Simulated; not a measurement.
# Mn12Dy, PBE: a self-consistent calculation at fixed positions

Program: an electronic-structure code (development build), plane waves with its own PAW datasets. The cell is strained, with displaced atoms. It was generated, and needn't be a real material.

## Input

Lengths are in Å, energies in eV and positions fractional. Keys for the starting density, mixing and convergence are left out.

```yaml
crystal:
  lattice:
    - [0.035834, -0.021777, 4.721626]
    - [4.361884, -4.388481, 2.41328]
    - [4.269256, 4.331687, -2.348011]
  atoms:
    - { symbol: Mn, position: [0.519771, 0.775692, 0.807296] }
    - { symbol: Mn, position: [0.264467, 0.22895, 0.774966] }
    - { symbol: Mn, position: [0.536715, 0.227469, 0.217147] }
    - { symbol: Mn, position: [0.707001, 0.763763, 0.190686] }
    - { symbol: Mn, position: [0.525, 0.017679, 0.48996] }
    - { symbol: Mn, position: [0.496349, 0.508309, 0.02246] }
    - { symbol: Mn, position: [0.013012, 0.000831, 0.490916] }
    - { symbol: Mn, position: [0.987903, 0.524573, 0.016883] }
    - { symbol: Dy, position: [0.003111, 0.978927, 0.994602] }
    - { symbol: Mn, position: [0.981638, 0.345261, 0.352168] }
    - { symbol: Mn, position: [0.366246, 0.660825, 0.331898] }
    - { symbol: Mn, position: [0.00957, 0.659084, 0.65499] }
    - { symbol: Mn, position: [0.625023, 0.366317, 0.635659] }
kpoints:
  mp_grid: { grid: [4, 3, 3], shift: [0.0, 0.0, 0.5] }
magnetization:
  spin_polarized: false
scf:
  occupations: { method: fermi_dirac }
  lower_state_search: "off"
hamiltonian:
  pseudopotentials: { kind: paw }
  xc: pbe
basis:
  ecutwfc: 420
```

## Result

- Free energy: -57384.3081 eV per cell, -4414.1775 eV per atom (its zero depends on the PAW datasets)
- Energy extrapolated to zero smearing: -57383.6278 eV per cell
- Valence electrons: 200
- k-points at the start of the run: 19
- Spin: not polarised

Electrons near each atom are the smooth valence density's integral over a sphere (radii in Å: Mn 1.40, Dy 1.40). The spheres may overlap, only waves up to 11 Å⁻¹ are summed, and the values aren't ionic charges.

| Atom | Electrons |
|---|---|
| Mn 1 | 14.84 |
| Mn 2 | 14.61 |
| Mn 3 | 14.87 |
| Mn 4 | 15.16 |
| Mn 5 | 14.90 |
| Mn 6 | 15.31 |
| Mn 7 | 14.95 |
| Mn 8 | 15.23 |
| Dy 9 | 18.02 |
| Mn 10 | 14.66 |
| Mn 11 | 14.73 |
| Mn 12 | 14.49 |
| Mn 13 | 14.47 |

Long-wave Fourier components of the smooth valence density, as its integral over the cell times exp(-iG·r), in electrons:

| h k l | d, Å | Re | Im |
|---|---|---|---|
| 0 1 0 | 6.166 | -6.75 | 5.19 |
| 0 0 1 | 6.087 | 0.62 | -5.46 |
| 0 1 -1 | 4.349 | -15.0 | 9.23 |
| 0 1 1 | 4.315 | -15.8 | 14.1 |
| 1 1 0 | 4.168 | 1.70 | 0.64 |
| 1 1 -1 | 4.165 | -1.31 | 5.43 |
| 1 0 0 | 4.134 | -5.45 | 5.41 |
| 1 0 -1 | 4.116 | -9.02 | -2.91 |
| 0 2 0 | 3.083 | -0.96 | -2.78 |
| 0 0 2 | 3.043 | 5.07 | -4.06 |
| 1 2 -1 | 3.031 | 14.6 | 0.10 |
| 1 2 0 | 3.026 | 11.6 | 1.86 |
| 1 1 1 | 2.995 | 1.26 | -6.96 |
| 1 1 -2 | 2.992 | -0.66 | 3.60 |

This state isn't known to be the ground state.
